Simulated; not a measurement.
# Si4Nd2, PBE: a self-consistent calculation at fixed positions

Program: an electronic-structure code (development build), plane waves with its own PAW datasets. The cell is strained, with displaced atoms. It was generated, and needn't be a real material.

## Input

Lengths are in Å, energies in eV and positions fractional. Keys for the starting density, mixing and convergence are left out.

```yaml
crystal:
  lattice:
    - [0.003494, 4.241817, -0.000153]
    - [4.25031, 0.003494, -0.001019]
    - [2.128583, 2.122907, -6.997793]
  atoms:
    - { symbol: Si, position: [0.408253, 0.422384, 0.151957] }
    - { symbol: Si, position: [0.159608, 0.682354, 0.652017] }
    - { symbol: Si, position: [0.334158, 0.804697, 0.347893] }
    - { symbol: Si, position: [0.580747, 0.564425, 0.823876] }
    - { symbol: Nd, position: [0.005095, 0.9658, 0.002657] }
    - { symbol: Nd, position: [0.755962, 0.243962, 0.496268] }
kpoints:
  mp_grid: { grid: [5, 5, 3], shift: [0.5, 0.5, 0.5] }
magnetization:
  spin_polarized: false
scf:
  occupations: { method: fermi_dirac }
  lower_state_search: "off"
hamiltonian:
  pseudopotentials: { kind: paw }
  xc: pbe
basis:
  ecutwfc: 420
```

## Result

- Free energy: -17205.7785 eV per cell, -2867.6297 eV per atom (its zero depends on the PAW datasets)
- Energy extrapolated to zero smearing: -17205.2217 eV per cell
- Valence electrons: 44
- k-points at the start of the run: 38
- Spin: not polarised

Electrons near each atom are the smooth valence density's integral over a sphere (radii in Å: Si 1.40, Nd 1.40). The spheres may overlap, only waves up to 11 Å⁻¹ are summed, and the values aren't ionic charges.

| Atom | Electrons |
|---|---|
| Si 1 | 3.44 |
| Si 2 | 3.62 |
| Si 3 | 3.57 |
| Si 4 | 3.50 |
| Nd 5 | 11.53 |
| Nd 6 | 11.55 |

Long-wave Fourier components of the smooth valence density, as its integral over the cell times exp(-iG·r), in electrons:

| h k l | d, Å | Re | Im |
|---|---|---|---|
| 0 0 1 | 6.997 | -0.42 | -0.23 |
| 0 1 1 | 4.067 | 5.00 | 6.90 |
| 0 1 0 | 4.066 | 5.25 | -3.39 |
| 1 0 1 | 4.059 | 5.16 | -6.06 |
| 1 0 0 | 4.059 | 5.87 | 5.07 |
| 0 0 2 | 3.499 | 13.1 | -0.14 |
| 0 1 2 | 3.143 | 7.41 | -5.41 |
| 0 1 -1 | 3.141 | 6.34 | 7.85 |
| 1 0 2 | 3.138 | 6.65 | 5.80 |
| 1 0 -1 | 3.138 | 6.42 | -6.74 |
| 1 1 1 | 3.005 | -0.14 | 1.14 |
| 1 -1 0 | 3.000 | -0.19 | -1.08 |
| 1 1 2 | 2.761 | 13.2 | 1.37 |
| 1 1 0 | 2.761 | 13.4 | 1.19 |

This state isn't known to be the ground state.
